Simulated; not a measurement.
# Tb2Au2K2O6, r2SCAN: a self-consistent calculation at fixed positions

Program: an electronic-structure code (development build), plane waves with its own PAW datasets. The cell is a known structure type with other elements put in, then strained and with its atoms displaced. It was generated, and needn't be a real material.

## Input

Lengths are in Å, energies in eV and positions fractional. Keys for the starting density, mixing and convergence are left out.

```yaml
crystal:
  lattice:
    - [-0.000102, 4.005265, -0.000221]
    - [6.671133, -2.002802, -0.000732]
    - [1.869857, 0.000353, -7.26505]
  atoms:
    - { symbol: Tb, position: [0.668999, 0.302743, 0.911602] }
    - { symbol: Tb, position: [0.365837, 0.676543, 0.102133] }
    - { symbol: Au, position: [0.020202, 0.031644, 0.196044] }
    - { symbol: Au, position: [0.008556, 0.005377, 0.76883] }
    - { symbol: K, position: [0.391342, 0.729875, 0.535631] }
    - { symbol: K, position: [0.609926, 0.316142, 0.440028] }
    - { symbol: O, position: [0.797424, 0.617689, 0.900087] }
    - { symbol: O, position: [0.162387, 0.318479, 0.139085] }
    - { symbol: O, position: [0.531366, 0.998987, 0.835881] }
    - { symbol: O, position: [0.548783, 0.043879, 0.184212] }
    - { symbol: O, position: [0.113047, 0.313334, 0.706489] }
    - { symbol: O, position: [0.878123, 0.698469, 0.253757] }
kpoints:
  mp_grid: { grid: [5, 3, 3], shift: [0.0, 0.0, 0.5] }
magnetization:
  spin_polarized: false
scf:
  occupations: { method: fermi_dirac }
  lower_state_search: standard
hamiltonian:
  pseudopotentials: { kind: paw }
  xc: r2scan
basis:
  ecutwfc: 500
```

## Result

- Free energy: -52730.9882 eV per cell, -4394.2490 eV per atom (its zero depends on the PAW datasets)
- Energy extrapolated to zero smearing: -52730.8805 eV per cell
- Valence electrons: 130
- k-points at the start of the run: 23
- Spin: not polarised

Electrons near each atom are the smooth valence density's integral over a sphere (radii in Å: Tb 1.40, Au 1.40, K 1.40, O 0.95). The spheres may overlap, only waves up to 11 Å⁻¹ are summed, and the values aren't ionic charges.

| Atom | Electrons |
|---|---|
| Tb 1 | 17.00 |
| Tb 2 | 16.76 |
| Au 3 | 18.47 |
| Au 4 | 18.12 |
| K 5 | 7.85 |
| K 6 | 7.88 |
| O 7 | 5.64 |
| O 8 | 5.77 |
| O 9 | 5.74 |
| O 10 | 5.78 |
| O 11 | 5.67 |
| O 12 | 5.67 |

Long-wave Fourier components of the smooth valence density, as its integral over the cell times exp(-iG·r), in electrons:

| h k l | d, Å | Re | Im |
|---|---|---|---|
| 0 0 1 | 7.265 | 32.9 | -2.99 |
| 0 1 0 | 6.460 | 17.1 | -6.86 |
| 0 1 1 | 5.566 | 14.2 | -0.38 |
| 0 1 -1 | 4.322 | -10.4 | -4.66 |
| 1 -1 0 | 3.826 | 7.46 | 3.40 |
| 1 0 0 | 3.826 | 4.52 | 2.64 |
| 0 0 2 | 3.632 | -18.8 | -6.37 |
| 0 1 2 | 3.569 | -16.5 | -0.70 |
| 1 0 1 | 3.493 | -9.92 | 6.76 |
| 1 -1 -1 | 3.493 | -8.59 | 2.56 |
| 1 -1 1 | 3.287 | 3.63 | -1.66 |
| 1 0 -1 | 3.286 | 8.18 | 2.03 |
| 0 2 1 | 3.270 | -11.7 | -4.21 |
| 0 2 0 | 3.230 | -3.11 | -8.21 |

This state isn't known to be the ground state.
